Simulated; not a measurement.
# Se2PrCs, r2SCAN: a self-consistent calculation at fixed positions

Program: an electronic-structure code (development build), plane waves with its own PAW datasets. The cell is a known structure type with other elements put in, at an estimated volume. It was generated, and needn't be a real material.

## Input

Lengths are in Å, energies in eV and positions fractional. Keys for the starting density, mixing and convergence are left out.

```yaml
crystal:
  lattice:
    - [2.178875, 3.773915, 0.0]
    - [-2.178875, 3.773915, 0.0]
    - [0.0, -2.515943, 8.134702]
  atoms:
    - { symbol: Se, position: [0.23272, 0.23272, 0.69816] }
    - { symbol: Se, position: [0.76728, 0.76728, 0.30184] }
    - { symbol: Pr, position: [0.5, 0.5, 0.5] }
    - { symbol: Cs, position: [0.0, 0.0, 0.0] }
kpoints:
  mp_grid: { grid: [5, 5, 3], shift: [0.5, 0.5, 0.5] }
magnetization:
  spin_polarized: false
scf:
  occupations: { method: fermi_dirac }
  lower_state_search: standard
hamiltonian:
  pseudopotentials: { kind: paw }
  xc: r2scan
basis:
  ecutwfc: 500
```

## Result

- Free energy: -23597.4112 eV per cell, -5899.3528 eV per atom (its zero depends on the PAW datasets)
- Energy extrapolated to zero smearing: -23597.2455 eV per cell
- Valence electrons: 54
- k-points at the start of the run: 24
- Spin: not polarised

Electrons near each atom are the smooth valence density's integral over a sphere (radii in Å: Se 1.40, Pr 1.40, Cs 1.40). The spheres may overlap, only waves up to 11 Å⁻¹ are summed, and the values aren't ionic charges.

| Atom | Electrons |
|---|---|
| Se 1 | 15.13 |
| Se 2 | 15.13 |
| Pr 3 | 10.30 |
| Cs 4 | 6.72 |

Long-wave Fourier components of the smooth valence density, as the integral over the cell of the density times exp(-iG·r), in electrons:

| h k l | d, Å | Re | Im |
|---|---|---|---|
| 0 0 1 | 8.135 | -13.5 | 0.00 |
| 0 0 2 | 4.067 | -8.04 | 0.00 |
| 1 0 0 | 3.730 | -0.16 | 0.00 |
| 1 1 -1 | 3.730 | -0.16 | 0.00 |
| 0 1 0 | 3.730 | -0.16 | 0.00 |
| 1 0 -1 | 3.605 | -12.8 | 0.00 |
| 0 1 -1 | 3.605 | -12.8 | 0.00 |
| 1 1 0 | 3.605 | -12.8 | 0.00 |
| 1 0 1 | 3.209 | 30.3 | 0.00 |
| 1 1 -2 | 3.209 | 30.3 | 0.00 |
| 0 1 1 | 3.209 | 30.3 | 0.00 |
| 1 0 -2 | 2.986 | 8.67 | 0.00 |
| 0 1 -2 | 2.986 | 8.67 | 0.00 |
| 1 1 1 | 2.986 | 8.67 | 0.00 |

This state isn't known to be the ground state. Spin polarisation was switched off, and a magnetic state may lie much lower.
